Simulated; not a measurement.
# Sc2In2Ag4, PBE: a self-consistent calculation at fixed positions

Program: an electronic-structure code (development build), plane waves with its own PAW datasets. The cell is a slab in vacuum. It was generated, and needn't be a real material.

## Input

Lengths are in Å, energies in eV and positions fractional. Keys for the starting density, mixing and convergence are left out.

```yaml
crystal:
  lattice:
    - [4.709662, 0.0, 0.0]
    - [-0.062832, -4.701384, 0.0]
    - [0.0, 0.0, 21.86587717]
  atoms:
    - { symbol: Sc, position: [0.579569, 0.342897, 0.39593058] }
    - { symbol: Sc, position: [0.072271, 0.92423, 0.53779764] }
    - { symbol: In, position: [0.123407, 0.830816, 0.38873355] }
    - { symbol: In, position: [0.651934, 0.428304, 0.54523869] }
    - { symbol: Ag, position: [0.638213, 0.970613, 0.48234702] }
    - { symbol: Ag, position: [0.012905, 0.379896, 0.60764953] }
    - { symbol: Ag, position: [0.124792, 0.3605, 0.44148808] }
    - { symbol: Ag, position: [0.557503, 0.944716, 0.61126645] }
kpoints:
  mp_grid: { grid: [4, 4, 1], shift: [0.0, 0.5, 0.0] }
magnetization:
  spin_polarized: false
scf:
  occupations: { method: fermi_dirac }
  lower_state_search: "off"
hamiltonian:
  pseudopotentials: { kind: paw }
  xc: pbe
efield:
  axis: 3
  dipole_correction: true
basis:
  ecutwfc: 420
```

## Result

- Free energy: -45825.0611 eV per cell, -5728.1326 eV per atom (its zero depends on the PAW datasets)
- Energy extrapolated to zero smearing: -45824.9786 eV per cell
- Valence electrons: 124
- k-points at the start of the run: 8
- Spin: not polarised

Electrons near each atom are the smooth valence density's integral over a sphere (radii in Å: Sc 1.40, In 1.40, Ag 1.40). The spheres may overlap, only waves up to 11 Å⁻¹ are summed, and the values aren't ionic charges.

| Atom | Electrons |
|---|---|
| Sc 1 | 9.63 |
| Sc 2 | 9.73 |
| In 3 | 11.55 |
| In 4 | 11.95 |
| Ag 5 | 18.40 |
| Ag 6 | 18.33 |
| Ag 7 | 18.39 |
| Ag 8 | 18.07 |

Long-wave Fourier components of the smooth valence density, as its integral over the cell times exp(-iG·r), in electrons:

| h k l | d, Å | Re | Im |
|---|---|---|---|
| 0 0 1 | 21.866 | -107 | 6.36 |
| 0 0 2 | 10.933 | 63.2 | -8.83 |
| 0 0 3 | 7.289 | -13.5 | 5.55 |
| 0 0 4 | 5.466 | -22.1 | 2.17 |
| 1 0 0 | 4.709 | 3.63 | 6.64 |
| 0 1 0 | 4.701 | 7.59 | -13.4 |
| 1 0 1 | 4.604 | -11.8 | -9.57 |
| 1 0 -1 | 4.604 | 6.40 | -4.22 |
| 0 1 1 | 4.596 | -5.94 | 15.1 |
| 0 1 -1 | 4.596 | -8.18 | 8.93 |
| 0 0 5 | 4.373 | 33.4 | -10.5 |
| 1 0 2 | 4.325 | 14.9 | 11.7 |
| 1 0 -2 | 4.325 | -14.4 | 3.39 |
| 0 1 2 | 4.319 | 5.76 | -12.8 |

This state isn't known to be the ground state.
